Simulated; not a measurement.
# RhLu2In8, PBE: a self-consistent calculation at fixed positions

Program: an electronic-structure code (development build), plane waves with its own PAW datasets. The cell is a known structure type with other elements put in, then strained and with its atoms displaced. It was generated, and needn't be a real material.

## Input

Lengths are in Å, energies in eV and positions fractional. Keys for the starting density, mixing and convergence are left out.

```yaml
crystal:
  lattice:
    - [4.42373, -0.003217, 0.014236]
    - [-0.003217, 4.358107, -0.021725]
    - [0.037167, -0.05672, 11.594734]
  atoms:
    - { symbol: Rh, position: [0.014063, 0.989236, 0.506503] }
    - { symbol: Lu, position: [0.971625, 0.007445, 0.806432] }
    - { symbol: Lu, position: [0.00598, 0.982892, 0.190478] }
    - { symbol: In, position: [0.525759, 0.994374, 0.989307] }
    - { symbol: In, position: [0.025441, 0.511198, 0.00025] }
    - { symbol: In, position: [0.006298, 0.479203, 0.621535] }
    - { symbol: In, position: [0.488876, 0.018588, 0.613198] }
    - { symbol: In, position: [0.000291, 0.455635, 0.383926] }
    - { symbol: In, position: [0.4967, 0.004558, 0.370362] }
    - { symbol: In, position: [0.46507, 0.492026, 0.803362] }
    - { symbol: In, position: [0.503461, 0.484759, 0.194497] }
kpoints:
  mp_grid: { grid: [4, 4, 2], shift: [0.5, 0.5, 0.0] }
magnetization:
  spin_polarized: false
scf:
  occupations: { method: fermi_dirac }
  lower_state_search: "off"
hamiltonian:
  pseudopotentials: { kind: paw }
  xc: pbe
basis:
  ecutwfc: 420
```

## Result

- Free energy: -80652.1114 eV per cell, -7332.0101 eV per atom (its zero depends on the PAW datasets)
- Energy extrapolated to zero smearing: -80652.0531 eV per cell
- Valence electrons: 171
- k-points at the start of the run: 16
- Spin: not polarised

Electrons near each atom are the smooth valence density's integral over a sphere (radii in Å: Rh 1.40, Lu 1.40, In 1.40). The spheres may overlap, only waves up to 11 Å⁻¹ are summed, and the values aren't ionic charges.

| Atom | Electrons |
|---|---|
| Rh 1 | 16.76 |
| Lu 2 | 23.04 |
| Lu 3 | 23.01 |
| In 4 | 11.61 |
| In 5 | 11.61 |
| In 6 | 11.81 |
| In 7 | 11.79 |
| In 8 | 11.76 |
| In 9 | 11.72 |
| In 10 | 11.65 |
| In 11 | 11.63 |

Long-wave Fourier components of the smooth valence density, as its integral over the cell times exp(-iG·r), in electrons:

| h k l | d, Å | Re | Im |
|---|---|---|---|
| 0 0 1 | 11.594 | -2.20 | 1.10 |
| 0 0 2 | 5.797 | -10.7 | -0.62 |
| 1 0 0 | 4.424 | 35.0 | -1.53 |
| 0 1 0 | 4.358 | 35.3 | -3.60 |
| 1 0 1 | 4.142 | -7.01 | 3.37 |
| 1 0 -1 | 4.124 | -4.14 | 1.59 |
| 0 1 -1 | 4.093 | -7.44 | 3.75 |
| 0 1 1 | 4.066 | -3.29 | 4.11 |
| 0 0 3 | 3.865 | -21.8 | 3.31 |
| 1 0 2 | 3.528 | -4.14 | -4.58 |
| 1 0 -2 | 3.506 | 0.62 | 0.86 |
| 0 1 -2 | 3.500 | -5.21 | 1.14 |
| 0 1 2 | 3.467 | -0.85 | 1.73 |
| 1 -1 0 | 3.107 | 14.6 | 3.96 |

This state isn't known to be the ground state.
